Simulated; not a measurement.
# F6ReK2, r2SCAN: a self-consistent calculation at fixed positions

Program: an electronic-structure code (development build), plane waves with its own PAW datasets. The cell matches entry 2106284 of the Crystallography Open Database, at 1.017 times its volume per atom.

## Input

Lengths are in Å, energies in eV and positions fractional. Keys for the starting density, mixing and convergence are left out.

```yaml
crystal:
  lattice:
    - [2.956212, 5.120307, 0.0]
    - [-2.956212, 5.120307, 0.0]
    - [0.0, 0.0, 4.637215]
  atoms:
    - { symbol: F, position: [0.1617, 0.6766, 0.7724] }
    - { symbol: F, position: [0.1617, 0.1617, 0.7724] }
    - { symbol: F, position: [0.6766, 0.1617, 0.7724] }
    - { symbol: F, position: [0.8383, 0.3234, 0.2276] }
    - { symbol: F, position: [0.3234, 0.8383, 0.2276] }
    - { symbol: F, position: [0.8383, 0.8383, 0.2276] }
    - { symbol: Re, position: [0.0, 0.0, 0.0] }
    - { symbol: K, position: [0.3333, 0.3334, 0.3007] }
    - { symbol: K, position: [0.6667, 0.6666, 0.6993] }
kpoints:
  mp_grid: { grid: [4, 4, 4], shift: [0.0, 0.0, 0.5] }
magnetization:
  spin_polarized: false
scf:
  occupations: { method: fermi_dirac }
  lower_state_search: "off"
hamiltonian:
  pseudopotentials: { kind: paw }
  xc: r2scan
basis:
  ecutwfc: 500
```

## Result

- Free energy: -18830.1768 eV per cell, -2092.2419 eV per atom (its zero depends on the PAW datasets)
- Energy extrapolated to zero smearing: -18829.9779 eV per cell
- Valence electrons: 75
- k-points at the start of the run: 20
- Spin: not polarised

Electrons near each atom are the smooth valence density's integral over a sphere (radii in Å: F 0.96, Re 1.40, K 1.40). The spheres may overlap, only waves up to 11 Å⁻¹ are summed, and the values aren't ionic charges.

| Atom | Electrons |
|---|---|
| F 1 | 6.75 |
| F 2 | 6.75 |
| F 3 | 6.75 |
| F 4 | 6.75 |
| F 5 | 6.75 |
| F 6 | 6.75 |
| Re 7 | 14.09 |
| K 8 | 7.80 |
| K 9 | 7.80 |

Long-wave Fourier components of the smooth valence density, as its integral over the cell times exp(-iG·r), in electrons:

| h k l | d, Å | Re | Im |
|---|---|---|---|
| 0 1 0 | 5.120 | 12.5 | 0.00 |
| 1 1 0 | 5.120 | 12.5 | 0.00 |
| 1 0 0 | 5.120 | 12.5 | 0.00 |
| 0 0 1 | 4.637 | 12.2 | 0.00 |
| 0 1 1 | 3.437 | 11.9 | 0.00 |
| 0 1 -1 | 3.437 | 11.7 | 0.00 |
| 1 0 1 | 3.437 | 11.9 | 0.00 |
| 1 0 -1 | 3.437 | 11.7 | 0.00 |
| 1 1 1 | 3.437 | 11.7 | 0.00 |
| 1 1 -1 | 3.437 | 11.9 | 0.00 |
| 1 2 0 | 2.956 | 7.09 | 0.00 |
| 1 -1 0 | 2.956 | 7.09 | 0.00 |
| 2 1 0 | 2.956 | 7.09 | 0.00 |
| 0 2 0 | 2.560 | -12.4 | 0.00 |

This state isn't known to be the ground state.
